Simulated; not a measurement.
# Re2In2Si2, PBE with spin-orbit coupling: a self-consistent calculation at fixed positions

Program: an electronic-structure code (development build), plane waves with its own PAW datasets. The cell is a known structure type with other elements put in, at an estimated volume. It was generated, and needn't be a real material.

## Input

Lengths are in Å, energies in eV and positions fractional. Keys for the starting density, mixing and convergence are left out.

```yaml
crystal:
  lattice:
    - [3.335687, 0.0, 0.0]
    - [0.0, 3.335687, 0.0]
    - [0.0, 0.0, 8.410752]
  atoms:
    - { symbol: Re, position: [0.75, 0.75, 0.73063] }
    - { symbol: Re, position: [0.25, 0.25, 0.26937] }
    - { symbol: In, position: [0.25, 0.25, 0.9146] }
    - { symbol: In, position: [0.75, 0.75, 0.0854] }
    - { symbol: Si, position: [0.75, 0.75, 0.4152] }
    - { symbol: Si, position: [0.25, 0.25, 0.5848] }
kpoints:
  mp_grid: { grid: [5, 5, 2], shift: [0.5, 0.5, 0.5] }
magnetization:
  noncollinear: true
  spin_orbit: true
scf:
  occupations: { method: fermi_dirac }
hamiltonian:
  pseudopotentials: { kind: paw_fr }
  xc: pbe
basis:
  ecutwfc: 420
```

## Result

- Free energy: -34260.0542 eV per cell, -5710.0090 eV per atom (its zero depends on the PAW datasets)
- Energy extrapolated to zero smearing: -34260.0531 eV per cell
- Valence electrons: 64
- k-points at the start of the run: 6
- Spin: spinor wavefunctions, with every site's spin moment under 0.01 μB

Electrons near each atom are the smooth valence density's integral over a sphere (radii in Å: Re 1.40, In 1.40, Si 1.40). The spheres may overlap, only waves up to 11 Å⁻¹ are summed, and the values aren't ionic charges.

| Atom | Electrons |
|---|---|
| Re 1 | 13.70 |
| Re 2 | 13.70 |
| In 3 | 11.92 |
| In 4 | 11.92 |
| Si 5 | 3.56 |
| Si 6 | 3.56 |

Long-wave Fourier components of the smooth valence density, as its integral over the cell times exp(-iG·r), in electrons:

| h k l | d, Å | Re | Im |
|---|---|---|---|
| 0 0 1 | 8.411 | 11.3 | 0.00 |
| 0 0 2 | 4.205 | -9.95 | 0.00 |
| 0 1 1 | 3.101 | -7.85 | 0.00 |
| 0 1 -1 | 3.101 | 7.85 | 0.00 |
| 1 0 1 | 3.101 | -7.85 | 0.00 |
| 1 0 -1 | 3.101 | 7.85 | 0.00 |
| 0 0 3 | 2.804 | 4.99 | 0.00 |
| 0 1 2 | 2.613 | 13.9 | 0.00 |
| 0 1 -2 | 2.613 | -13.9 | 0.00 |
| 1 0 2 | 2.613 | 13.9 | 0.00 |
| 1 0 -2 | 2.613 | -13.9 | 0.00 |
| 1 1 0 | 2.359 | -24.6 | 0.00 |
| 1 -1 0 | 2.359 | 24.6 | 0.00 |
| 1 1 1 | 2.271 | -7.83 | 0.00 |

This state isn't known to be the ground state.
